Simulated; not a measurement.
# Mo2Ir2Ga4, PBE: a self-consistent calculation at fixed positions

Program: an electronic-structure code (development build), plane waves with its own PAW datasets. The cell is a known structure type with other elements put in, at an estimated volume. It was generated, and needn't be a real material.

## Input

Lengths are in Å, energies in eV and positions fractional. Keys for the starting density, mixing and convergence are left out.

```yaml
crystal:
  lattice:
    - [3.979316, 0.0, 0.0]
    - [1.989658, -5.081723, 0.0]
    - [0.0, 0.0, -6.824598]
  atoms:
    - { symbol: Mo, position: [0.4421, 0.1158, 0.25] }
    - { symbol: Mo, position: [0.5579, 0.8842, 0.75] }
    - { symbol: Ir, position: [0.2814, 0.4372, 0.75] }
    - { symbol: Ir, position: [0.7186, 0.5628, 0.25] }
    - { symbol: Ga, position: [0.1608, 0.6784, 0.4432] }
    - { symbol: Ga, position: [0.8392, 0.3216, 0.9432] }
    - { symbol: Ga, position: [0.8392, 0.3216, 0.5568] }
    - { symbol: Ga, position: [0.1608, 0.6784, 0.0568] }
kpoints:
  mp_grid: { grid: [5, 4, 3], shift: [0.0, 0.0, 0.0] }
magnetization:
  spin_polarized: false
scf:
  occupations: { method: fermi_dirac }
  lower_state_search: "off"
hamiltonian:
  pseudopotentials: { kind: paw }
  xc: pbe
basis:
  ecutwfc: 420
```

## Result

- Free energy: -48912.3120 eV per cell, -6114.0390 eV per atom (its zero depends on the PAW datasets)
- Energy extrapolated to zero smearing: -48912.1478 eV per cell
- Valence electrons: 114
- k-points at the start of the run: 22
- Spin: not polarised

Electrons near each atom are the smooth valence density's integral over a sphere (radii in Å: Mo 1.40, Ir 1.40, Ga 1.40). The spheres may overlap, only waves up to 11 Å⁻¹ are summed, and the values aren't ionic charges.

| Atom | Electrons |
|---|---|
| Mo 1 | 12.21 |
| Mo 2 | 12.21 |
| Ir 3 | 16.36 |
| Ir 4 | 16.36 |
| Ga 5 | 12.44 |
| Ga 6 | 12.44 |
| Ga 7 | 12.44 |
| Ga 8 | 12.44 |

Long-wave Fourier components of the smooth valence density, as its integral over the cell times exp(-iG·r), in electrons:

| h k l | d, Å | Re | Im |
|---|---|---|---|
| 0 1 0 | 5.082 | -28.7 | 0.00 |
| 0 1 1 | 4.076 | 9.70 | 0.00 |
| 0 1 -1 | 4.076 | -9.70 | 0.00 |
| 1 0 0 | 3.705 | -0.58 | 0.00 |
| 1 1 0 | 3.705 | -0.58 | 0.00 |
| 0 0 2 | 3.412 | -10.3 | 0.00 |
| 1 0 1 | 3.256 | 4.05 | 0.00 |
| 1 0 -1 | 3.256 | -4.05 | 0.00 |
| 1 1 1 | 3.256 | -4.05 | 0.00 |
| 1 1 -1 | 3.256 | 4.05 | 0.00 |
| 0 1 2 | 2.833 | -4.88 | 0.00 |
| 0 1 -2 | 2.833 | -4.88 | 0.00 |
| 1 2 0 | 2.580 | -29.6 | 0.00 |
| 1 -1 0 | 2.580 | -29.6 | 0.00 |

This state isn't known to be the ground state.
